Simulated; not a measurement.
# H2Hf, PBE: a self-consistent calculation at fixed positions

Program: an electronic-structure code (development build), plane waves with its own PAW datasets. The cell is strained, with displaced atoms. It was generated, and needn't be a real material.

## Input

Lengths are in Å, energies in eV and positions fractional. Keys for the starting density, mixing and convergence are left out.

```yaml
crystal:
  lattice:
    - [-1.738835, 1.69914, 2.149964]
    - [1.704673, -1.709773, 2.131198]
    - [1.720823, 1.691761, -2.158443]
  atoms:
    - { symbol: H, position: [0.758718, 0.259542, 0.518317] }
    - { symbol: H, position: [0.286146, 0.799612, 0.561876] }
    - { symbol: Hf, position: [0.994346, 0.042868, 0.988966] }
kpoints:
  mp_grid: { grid: [7, 7, 7], shift: [0.0, 0.0, 0.5] }
magnetization:
  spin_polarized: false
scf:
  occupations: { method: fermi_dirac }
  lower_state_search: "off"
hamiltonian:
  pseudopotentials: { kind: paw }
  xc: pbe
basis:
  ecutwfc: 420
```

## Result

- Free energy: -15754.3138 eV per cell, -5251.4379 eV per atom (its zero depends on the PAW datasets)
- Energy extrapolated to zero smearing: -15754.3050 eV per cell
- Valence electrons: 28
- k-points at the start of the run: 172
- Spin: not polarised

Electrons near each atom are the smooth valence density's integral over a sphere (radii in Å: H 0.66, Hf 1.40). The spheres may overlap, only waves up to 11 Å⁻¹ are summed, and the values aren't ionic charges.

| Atom | Electrons |
|---|---|
| H 1 | 0.77 |
| H 2 | 0.77 |
| Hf 3 | 24.28 |

Long-wave Fourier components of the smooth valence density, as its integral over the cell times exp(-iG·r), in electrons:

| h k l | d, Å | Re | Im |
|---|---|---|---|
| 1 0 -1 | 2.695 | 16.0 | -0.55 |
| 0 1 -1 | 2.665 | 15.0 | -5.31 |
| 0 1 0 | 2.654 | 15.5 | -4.26 |
| 1 0 0 | 2.651 | 15.7 | 0.59 |
| 1 -1 0 | 2.422 | 13.0 | 4.41 |
| 0 0 1 | 2.397 | 13.5 | 1.31 |
| 1 1 -1 | 2.140 | 11.5 | -3.84 |
| 1 -1 -1 | 1.712 | 10.3 | 2.51 |
| 1 -1 1 | 1.695 | 9.72 | 3.35 |
| 2 0 -1 | 1.610 | 9.61 | -0.01 |
| 1 1 -2 | 1.608 | 8.97 | -3.11 |
| 0 2 -1 | 1.598 | 7.90 | -5.11 |
| 1 1 0 | 1.585 | 9.07 | -2.23 |
| 2 -1 -1 | 1.451 | 7.09 | 1.97 |

This state isn't known to be the ground state.
